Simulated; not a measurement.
# F12Ti2Ag2, PBE: a self-consistent calculation at fixed positions

Program: an electronic-structure code (development build), plane waves with its own PAW datasets. The cell is a slab in vacuum. It was generated, and needn't be a real material.

## Input

Lengths are in Å, energies in eV and positions fractional. Keys for the starting density, mixing and convergence are left out.

```yaml
crystal:
  lattice:
    - [5.452289, 0.0, 0.0]
    - [-2.521355, -4.568771, 0.0]
    - [0.0, 0.0, 17.425455]
  atoms:
    - { symbol: F, position: [0.759446, 0.564885, 0.031843] }
    - { symbol: F, position: [0.129711, 0.260721, 0.296739] }
    - { symbol: F, position: [0.497032, 0.194183, 0.185021] }
    - { symbol: F, position: [0.872928, 0.949831, 0.459722] }
    - { symbol: Ti, position: [0.809086, 0.236286, 0.248161] }
    - { symbol: Ti, position: [0.173522, 0.935103, 0.51204] }
    - { symbol: F, position: [0.203967, 0.245147, 0.03395] }
    - { symbol: F, position: [0.563293, 0.940604, 0.306151] }
    - { symbol: F, position: [0.063844, 0.551302, 0.181189] }
    - { symbol: F, position: [0.435281, 0.235268, 0.446829] }
    - { symbol: F, position: [0.464936, 0.836237, 0.031228] }
    - { symbol: F, position: [0.800943, 0.523189, 0.310837] }
    - { symbol: F, position: [0.831602, 0.923358, 0.176247] }
    - { symbol: F, position: [0.158676, 0.635411, 0.455108] }
    - { symbol: Ag, position: [0.11135, 0.861964, 0.114028] }
    - { symbol: Ag, position: [0.486986, 0.561939, 0.384472] }
kpoints:
  mp_grid: { grid: [4, 4, 1], shift: [0.0, 0.0, 0.0] }
magnetization:
  spin_polarized: false
scf:
  occupations: { method: fermi_dirac }
  lower_state_search: "off"
hamiltonian:
  pseudopotentials: { kind: paw }
  xc: pbe
basis:
  ecutwfc: 420
```

## Result

- Free energy: -29875.8406 eV per cell, -1867.2400 eV per atom (its zero depends on the PAW datasets)
- Energy extrapolated to zero smearing: -29875.5662 eV per cell
- Valence electrons: 146
- k-points at the start of the run: 10
- Spin: not polarised

Electrons near each atom are the smooth valence density's integral over a sphere (radii in Å: F 0.96, Ti 1.40, Ag 1.40). The spheres may overlap, only waves up to 11 Å⁻¹ are summed, and the values aren't ionic charges.

| Atom | Electrons |
|---|---|
| F 1 | 6.41 |
| F 2 | 6.69 |
| F 3 | 6.66 |
| F 4 | 6.65 |
| Ti 5 | 12.00 |
| Ti 6 | 11.38 |
| F 7 | 6.42 |
| F 8 | 6.73 |
| F 9 | 6.74 |
| F 10 | 6.74 |
| F 11 | 6.39 |
| F 12 | 6.71 |
| F 13 | 6.67 |
| F 14 | 6.68 |
| Ag 15 | 17.91 |
| Ag 16 | 18.08 |

Long-wave Fourier components of the smooth valence density, as the integral over the cell of the density times exp(-iG·r), in electrons:

| h k l | d, Å | Re | Im |
|---|---|---|---|
| 0 0 1 | 17.425 | -8.85 | -84.4 |
| 0 0 2 | 8.713 | 11.4 | -0.94 |
| 0 0 3 | 5.809 | -8.14 | -26.6 |
| 1 0 0 | 4.774 | 4.96 | -8.51 |
| 1 0 1 | 4.604 | 17.8 | 0.71 |
| 1 0 -1 | 4.604 | 5.30 | 5.83 |
| 1 -1 0 | 4.589 | 7.40 | -14.5 |
| 0 1 0 | 4.569 | 5.76 | 10.1 |
| 1 -1 1 | 4.438 | -9.66 | -5.05 |
| 1 -1 -1 | 4.438 | -7.99 | -8.33 |
| 0 1 1 | 4.419 | 4.73 | 4.11 |
| 0 1 -1 | 4.419 | 8.18 | 0.26 |
| 0 0 4 | 4.356 | 8.88 | 1.26 |
| 1 0 2 | 4.186 | -11.0 | -51.5 |

This state isn't known to be the ground state.
